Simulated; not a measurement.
# F12Cu2Pd2, a composed functional: a self-consistent calculation at fixed positions

Program: an electronic-structure code (development build), plane waves with its own PAW datasets. The cell is a known structure type with other elements put in, at an estimated volume. It was generated, and needn't be a real material.

## Input

Lengths are in Å, energies in eV and positions fractional. Keys for the starting density, mixing and convergence are left out.

```yaml
crystal:
  lattice:
    - [2.387018, 4.318712, 0.0]
    - [-4.971716, 0.0, 0.0]
    - [-2.243023, -1.264091, 9.532561]
  atoms:
    - { symbol: F, position: [0.3599, 0.9432, 0.1337] }
    - { symbol: F, position: [0.6401, 0.0568, 0.8663] }
    - { symbol: F, position: [0.0299, 0.4812, 0.364] }
    - { symbol: F, position: [0.9701, 0.5188, 0.636] }
    - { symbol: Cu, position: [0.5, 0.5, 0.5] }
    - { symbol: F, position: [0.7533, 0.8751, 0.3644] }
    - { symbol: F, position: [0.2467, 0.1249, 0.6356] }
    - { symbol: Cu, position: [0.0, 0.0, 0.0] }
    - { symbol: F, position: [0.427, 0.178, 0.3679] }
    - { symbol: F, position: [0.573, 0.822, 0.6321] }
    - { symbol: F, position: [0.9785, 0.2632, 0.1323] }
    - { symbol: F, position: [0.0215, 0.7368, 0.8677] }
    - { symbol: F, position: [0.6546, 0.5465, 0.1375] }
    - { symbol: F, position: [0.3454, 0.4535, 0.8625] }
    - { symbol: Pd, position: [0.70029, 0.21634, 0.25005] }
    - { symbol: Pd, position: [0.29971, 0.78366, 0.74995] }
kpoints:
  mp_grid: { grid: [4, 4, 2], shift: [0.5, 0.0, 0.5] }
magnetization:
  spin_polarized: false
scf:
  occupations: { method: fermi_dirac, width: 0.0538 }
  lower_state_search: "off"
hamiltonian:
  pseudopotentials: { kind: paw }
  xc: { exchange: rpbe, correlation: lyp }
basis:
  ecutwfc: 420
```

## Result

- Free energy: -36942.1843 eV per cell, -2308.8865 eV per atom (its zero depends on the PAW datasets)
- Energy extrapolated to zero smearing: -36942.0918 eV per cell
- Valence electrons: 158
- k-points at the start of the run: 16
- Spin: not polarised

Electrons near each atom are the smooth valence density's integral over a sphere (radii in Å: F 0.96, Cu 1.40, Pd 1.40). The spheres may overlap, only waves up to 11 Å⁻¹ are summed, and the values aren't ionic charges.

| Atom | Electrons |
|---|---|
| F 1 | 6.70 |
| F 2 | 6.70 |
| F 3 | 6.70 |
| F 4 | 6.70 |
| Cu 5 | 18.06 |
| F 6 | 6.70 |
| F 7 | 6.70 |
| Cu 8 | 18.08 |
| F 9 | 6.69 |
| F 10 | 6.69 |
| F 11 | 6.70 |
| F 12 | 6.70 |
| F 13 | 6.70 |
| F 14 | 6.70 |
| Pd 15 | 18.41 |
| Pd 16 | 18.41 |

Long-wave Fourier components of the smooth valence density, as its integral over the cell times exp(-iG·r), in electrons:

| h k l | d, Å | Re | Im |
|---|---|---|---|
| 0 0 2 | 4.766 | -4.95 | 0.00 |
| 0 1 0 | 4.308 | 6.36 | 0.00 |
| 1 0 0 | 4.281 | -9.74 | 0.00 |
| 1 -1 -1 | 4.200 | 3.35 | 0.00 |
| 0 1 1 | 4.151 | -2.53 | 0.00 |
| 1 -1 0 | 4.119 | -1.61 | 0.00 |
| 1 0 -1 | 4.113 | -1.51 | 0.00 |
| 0 1 -1 | 3.734 | 60.1 | 0.00 |
| 1 0 1 | 3.727 | 58.7 | 0.00 |
| 1 -1 -2 | 3.618 | 57.9 | 0.00 |
| 1 -1 1 | 3.466 | -4.69 | 0.00 |
| 0 1 2 | 3.446 | -5.03 | 0.00 |
| 1 0 -2 | 3.416 | 9.77 | 0.00 |
| 0 0 3 | 3.178 | 0.05 | 0.00 |

This state isn't known to be the ground state.
